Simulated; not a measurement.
# H16Ru4Mg8, PBE: a self-consistent calculation at fixed positions

Program: an electronic-structure code (development build), plane waves with its own PAW datasets. The cell is a slab in vacuum. It was generated, and needn't be a real material.

## Input

Lengths are in Å, energies in eV and positions fractional. Keys for the starting density, mixing and convergence are left out.

```yaml
crystal:
  lattice:
    - [5.554907, 0.0, 0.0]
    - [-1.046293, -5.383604, 0.0]
    - [0.0, 0.0, 25.34538759]
  atoms:
    - { symbol: H, position: [0.714761, 0.300191, 0.47745777] }
    - { symbol: H, position: [0.772937, 0.332479, 0.66463326] }
    - { symbol: H, position: [0.260638, 0.76671, 0.38741363] }
    - { symbol: H, position: [0.299151, 0.743523, 0.57784522] }
    - { symbol: H, position: [0.303074, 0.753521, 0.4793142] }
    - { symbol: H, position: [0.327061, 0.777131, 0.66445137] }
    - { symbol: H, position: [0.71145, 0.308939, 0.38326848] }
    - { symbol: H, position: [0.774814, 0.297179, 0.56868868] }
    - { symbol: Ru, position: [0.880946, 0.122655, 0.34356651] }
    - { symbol: Ru, position: [0.879912, 0.165598, 0.52282445] }
    - { symbol: Ru, position: [0.127013, 0.890172, 0.43116858] }
    - { symbol: Ru, position: [0.154424, 0.916441, 0.61910916] }
    - { symbol: H, position: [0.672588, 0.876518, 0.33548746] }
    - { symbol: H, position: [0.671409, 0.886036, 0.52314011] }
    - { symbol: H, position: [0.331527, 0.137066, 0.42610011] }
    - { symbol: H, position: [0.399457, 0.154977, 0.61889382] }
    - { symbol: H, position: [0.911668, 0.666205, 0.42859764] }
    - { symbol: H, position: [0.900728, 0.711973, 0.61695338] }
    - { symbol: H, position: [0.129096, 0.350947, 0.3378186] }
    - { symbol: H, position: [0.146359, 0.39344, 0.52658951] }
    - { symbol: Mg, position: [0.932141, 0.670948, 0.33536674] }
    - { symbol: Mg, position: [0.955308, 0.675804, 0.5280063] }
    - { symbol: Mg, position: [0.066822, 0.372795, 0.43009844] }
    - { symbol: Mg, position: [0.110065, 0.376724, 0.61687997] }
    - { symbol: Mg, position: [0.656108, 0.956884, 0.42554546] }
    - { symbol: Mg, position: [0.678468, 0.98721, 0.62240929] }
    - { symbol: Mg, position: [0.358802, 0.065769, 0.34062771] }
    - { symbol: Mg, position: [0.370417, 0.092337, 0.52506016] }
kpoints:
  mp_grid: { grid: [4, 4, 1], shift: [0.5, 0.0, 0.0] }
magnetization:
  spin_polarized: false
scf:
  occupations: { method: fermi_dirac }
  lower_state_search: "off"
hamiltonian:
  pseudopotentials: { kind: paw }
  xc: pbe
efield:
  axis: 3
  dipole_correction: true
basis:
  ecutwfc: 420
```

## Result

- Free energy: -39161.1409 eV per cell, -1398.6122 eV per atom (its zero depends on the PAW datasets)
- Energy extrapolated to zero smearing: -39161.1013 eV per cell
- Valence electrons: 160
- k-points at the start of the run: 8
- Spin: not polarised

Electrons near each atom are the smooth valence density's integral over a sphere (radii in Å: H 0.66, Ru 1.40, Mg 1.40). The spheres may overlap, only waves up to 11 Å⁻¹ are summed, and the values aren't ionic charges.

| Atom | Electrons |
|---|---|
| H 1 | 0.67 |
| H 2 | 0.57 |
| H 3 | 0.77 |
| H 4 | 0.66 |
| H 5 | 0.64 |
| H 6 | 0.63 |
| H 7 | 0.64 |
| H 8 | 0.77 |
| Ru 9 | 15.49 |
| Ru 10 | 15.61 |
| Ru 11 | 15.82 |
| Ru 12 | 15.51 |
| H 13 | 0.74 |
| H 14 | 0.68 |
| H 15 | 0.75 |
| H 16 | 0.71 |
| H 17 | 0.79 |
| H 18 | 0.73 |
| H 19 | 0.70 |
| H 20 | 0.69 |
| Mg 21 | 9.01 |
| Mg 22 | 9.09 |
| Mg 23 | 9.15 |
| Mg 24 | 8.98 |
| Mg 25 | 9.15 |
| Mg 26 | 8.98 |
| Mg 27 | 9.02 |
| Mg 28 | 9.04 |

Long-wave Fourier components of the smooth valence density, as the integral over the cell of the density times exp(-iG·r), in electrons:

| h k l | d, Å | Re | Im |
|---|---|---|---|
| 0 0 1 | 25.345 | -125 | -15.4 |
| 0 0 2 | 12.673 | 47.8 | 13.2 |
| 0 0 3 | 8.448 | 18.3 | 4.01 |
| 0 0 4 | 6.336 | -36.6 | -16.2 |
| 1 0 0 | 5.453 | 47.9 | -3.33 |
| 0 1 0 | 5.384 | 50.5 | -7.65 |
| 1 0 1 | 5.331 | -30.1 | -3.47 |
| 1 0 -1 | 5.331 | -45.7 | 10.6 |
| 0 1 1 | 5.266 | -41.4 | 0.49 |
| 0 1 -1 | 5.266 | -36.6 | 12.3 |
| 0 0 5 | 5.069 | 14.2 | 8.91 |
| 1 0 2 | 5.009 | 7.27 | 3.73 |
| 1 0 -2 | 5.009 | 23.7 | -9.30 |
| 0 1 2 | 4.955 | 13.7 | 1.89 |

This state isn't known to be the ground state.
